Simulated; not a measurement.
# Gd2Sn4, PBE: a self-consistent calculation at fixed positions

Program: an electronic-structure code (development build), plane waves with its own PAW datasets. The cell is a known structure type with other elements put in, at an estimated volume. It was generated, and needn't be a real material.

## Input

Lengths are in Å, energies in eV and positions fractional. Keys for the starting density, mixing and convergence are left out.

```yaml
crystal:
  lattice:
    - [4.472224, 0.0, 0.0]
    - [2.236112, -8.793957, 0.0]
    - [0.0, 0.0, -4.319383]
  atoms:
    - { symbol: Gd, position: [0.10358, 0.79284, 0.75] }
    - { symbol: Gd, position: [0.89642, 0.20716, 0.25] }
    - { symbol: Sn, position: [0.7473, 0.5054, 0.75] }
    - { symbol: Sn, position: [0.2527, 0.4946, 0.25] }
    - { symbol: Sn, position: [0.44727, 0.10546, 0.75] }
    - { symbol: Sn, position: [0.55273, 0.89454, 0.25] }
kpoints:
  mp_grid: { grid: [4, 2, 4], shift: [0.0, 0.0, 0.0] }
magnetization:
  spin_polarized: false
scf:
  occupations: { method: gaussian, width: 0.012 }
  lower_state_search: "off"
hamiltonian:
  pseudopotentials: { kind: paw }
  xc: pbe
basis:
  ecutwfc: 420
```

## Result

- Free energy: -42749.4540 eV per cell, -7124.9090 eV per atom (its zero depends on the PAW datasets)
- Energy extrapolated to zero smearing: -42749.4526 eV per cell
- Valence electrons: 92
- k-points at the start of the run: 18
- Spin: not polarised

Electrons near each atom are the smooth valence density's integral over a sphere (radii in Å: Gd 1.40, Sn 1.40). The spheres may overlap, only waves up to 11 Å⁻¹ are summed, and the values aren't ionic charges.

| Atom | Electrons |
|---|---|
| Gd 1 | 15.80 |
| Gd 2 | 15.80 |
| Sn 3 | 12.22 |
| Sn 4 | 12.22 |
| Sn 5 | 12.34 |
| Sn 6 | 12.34 |

Long-wave Fourier components of the smooth valence density, as its integral over the cell times exp(-iG·r), in electrons:

| h k l | d, Å | Re | Im |
|---|---|---|---|
| 0 1 0 | 8.794 | 3.39 | 0.00 |
| 0 2 0 | 4.397 | 2.90 | 0.00 |
| 1 0 0 | 4.334 | 1.17 | 0.00 |
| 1 1 0 | 4.334 | 1.17 | 0.00 |
| 0 1 1 | 3.877 | -12.8 | 0.00 |
| 0 1 -1 | 3.877 | 12.8 | 0.00 |
| 1 2 0 | 3.556 | -18.0 | 0.00 |
| 1 -1 0 | 3.556 | -18.0 | 0.00 |
| 0 2 1 | 3.081 | 6.37 | 0.00 |
| 0 2 -1 | 3.081 | -6.37 | 0.00 |
| 1 0 1 | 3.059 | 1.72 | 0.00 |
| 1 0 -1 | 3.059 | -1.72 | 0.00 |
| 1 1 1 | 3.059 | -1.72 | 0.00 |
| 1 1 -1 | 3.059 | 1.72 | 0.00 |

A later search on this cell and these settings reached a state 30 meV per atom lower, so the state above isn't the ground state.
